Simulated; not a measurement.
# Fe2ReB2, r2SCAN: a self-consistent calculation at fixed positions

Program: an electronic-structure code (development build), plane waves with its own PAW datasets. The cell is a known structure type with other elements put in, at an estimated volume. It was generated, and needn't be a real material.

## Input

Lengths are in Å, energies in eV and positions fractional. Keys for the starting density, mixing and convergence are left out.

```yaml
crystal:
  lattice:
    - [2.925865, 0.0, 0.0]
    - [1.462932, -5.507389, 0.0]
    - [0.0, 0.0, -2.860371]
  atoms:
    - { symbol: Fe, position: [0.14596, 0.70808, 0.0] }
    - { symbol: Fe, position: [0.85404, 0.29192, 0.0] }
    - { symbol: Re, position: [0.5, 0.0, 0.5] }
    - { symbol: B, position: [0.7068, 0.5864, 0.5] }
    - { symbol: B, position: [0.2932, 0.4136, 0.5] }
kpoints:
  mp_grid: { grid: [6, 3, 6], shift: [0.5, 0.0, 0.0] }
magnetization:
  spin_polarized: false
scf:
  occupations: { method: fermi_dirac }
  lower_state_search: "off"
hamiltonian:
  pseudopotentials: { kind: paw }
  xc: r2scan
basis:
  ecutwfc: 500
```

## Result

- Free energy: -20165.1753 eV per cell, -4033.0351 eV per atom (its zero depends on the PAW datasets)
- Energy extrapolated to zero smearing: -20165.0628 eV per cell
- Valence electrons: 53
- k-points at the start of the run: 36
- Spin: not polarised

Electrons near each atom are the smooth valence density's integral over a sphere (radii in Å: Fe 1.40, Re 1.40, B 1.15). The spheres may overlap, only waves up to 11 Å⁻¹ are summed, and the values aren't ionic charges.

| Atom | Electrons |
|---|---|
| Fe 1 | 16.63 |
| Fe 2 | 16.63 |
| Re 3 | 13.95 |
| B 4 | 3.51 |
| B 5 | 3.51 |

Long-wave Fourier components of the smooth valence density, as its integral over the cell times exp(-iG·r), in electrons:

| h k l | d, Å | Re | Im |
|---|---|---|---|
| 0 1 0 | 5.507 | 0.86 | 0.00 |
| 0 0 1 | 2.860 | 12.0 | 0.00 |
| 1 1 0 | 2.828 | 5.10 | 0.00 |
| 1 0 0 | 2.828 | 5.10 | 0.00 |
| 0 2 0 | 2.754 | -10.3 | 0.00 |
| 0 1 1 | 2.538 | -10.3 | 0.00 |
| 0 1 -1 | 2.538 | -10.3 | 0.00 |
| 1 2 0 | 2.288 | -22.1 | 0.00 |
| 1 -1 0 | 2.288 | -22.1 | 0.00 |
| 1 0 1 | 2.011 | 15.1 | 0.00 |
| 1 0 -1 | 2.011 | 15.1 | 0.00 |
| 1 1 1 | 2.011 | 15.1 | 0.00 |
| 1 1 -1 | 2.011 | 15.1 | 0.00 |
| 0 2 1 | 1.984 | -19.2 | 0.00 |

This state isn't known to be the ground state.
